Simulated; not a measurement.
# Co2V2O6, PBE +U: a self-consistent calculation at fixed positions

Program: an electronic-structure code (development build), plane waves with its own PAW datasets. The cell is a known structure type with other elements put in, at an estimated volume. It was generated, and needn't be a real material.

## Input

Lengths are in Å, energies in eV and positions fractional. Keys for the starting density, mixing and convergence are left out.

```yaml
crystal:
  lattice:
    - [2.25860364, -4.37129407, 0.0]
    - [2.25860364, -1.60214625, -4.06710515]
    - [5.3593842, 0.0, 0.0]
  atoms:
    - { symbol: Co, position: [0.642, 0.642, 0.074] }
    - { symbol: Co, position: [0.358, 0.358, 0.926] }
    - { symbol: V, position: [0.858, 0.858, 0.426] }
    - { symbol: V, position: [0.142, 0.142, 0.574] }
    - { symbol: O, position: [0.055, 0.75, 0.75] }
    - { symbol: O, position: [0.445, 0.055, 0.75] }
    - { symbol: O, position: [0.75, 0.445, 0.75] }
    - { symbol: O, position: [0.945, 0.25, 0.25] }
    - { symbol: O, position: [0.555, 0.945, 0.25] }
    - { symbol: O, position: [0.25, 0.555, 0.25] }
kpoints:
  mp_grid: { grid: [5, 5, 4], shift: [0.5, 0.5, 0.0] }
magnetization:
  spin_polarized: true
scf:
  occupations: { method: fermi_dirac, width: 0.0619 }
hamiltonian:
  pseudopotentials: { kind: paw }
  xc: pbe
  hubbard:
    projectors: all-electron-ortho-atomic
    sites:
      - { species: Co, l: d, u: 1.8, j: 0.54 }
      - { species: V, l: d, u: 2.34, j: 0.44 }
basis:
  ecutwfc: 420
```

## Result

- Free energy: -19478.7416 eV per cell, -1947.8742 eV per atom (its zero depends on the PAW datasets)
- Energy extrapolated to zero smearing: -19478.7185 eV per cell
- Valence electrons: 96
- k-points at the start of the run: 51
- Spin: collinear
- Total spin moment of the cell: about 8.0 μB

Electrons near each atom are the smooth valence density's integral over a sphere (radii in Å: Co 1.39, V 1.40, O 0.95). The spheres may overlap, only waves up to 11 Å⁻¹ are summed, and the values aren't ionic charges. The spin moments are the program's own, from other spheres that don't overlap.

| Atom | Electrons | Spin moment, μB |
|---|---|---|
| Co 1 | 17.24 | 2.17 |
| Co 2 | 17.24 | 2.17 |
| V 3 | 13.08 | 1.15 |
| V 4 | 13.08 | 1.15 |
| O 5 | 5.77 | 0.01 |
| O 6 | 5.77 | 0.01 |
| O 7 | 5.77 | 0.01 |
| O 8 | 5.77 | 0.01 |
| O 9 | 5.77 | 0.01 |
| O 10 | 5.77 | 0.01 |

Long-wave Fourier components of the smooth valence density, as its integral over the cell times exp(-iG·r), in electrons:

| h k l | d, Å | Re | Im |
|---|---|---|---|
| 0 0 1 | 4.545 | 7.57 | 0.00 |
| 1 0 0 | 4.067 | -5.35 | 0.00 |
| 1 1 1 | 4.067 | -5.35 | 0.00 |
| 0 1 0 | 4.067 | -5.35 | 0.00 |
| 1 0 1 | 3.613 | -12.8 | 0.00 |
| 1 1 0 | 3.613 | -12.8 | 0.00 |
| 0 1 1 | 3.613 | -12.8 | 0.00 |
| 1 0 -1 | 2.662 | -32.3 | 0.00 |
| 1 1 2 | 2.662 | -32.3 | 0.00 |
| 0 1 -1 | 2.662 | -32.3 | 0.00 |
| 1 -1 0 | 2.460 | 25.1 | 0.00 |
| 2 1 1 | 2.460 | 25.1 | 0.00 |
| 1 2 1 | 2.460 | 25.1 | 0.00 |
| 0 1 2 | 2.297 | 2.00 | 0.00 |

This state isn't known to be the ground state.
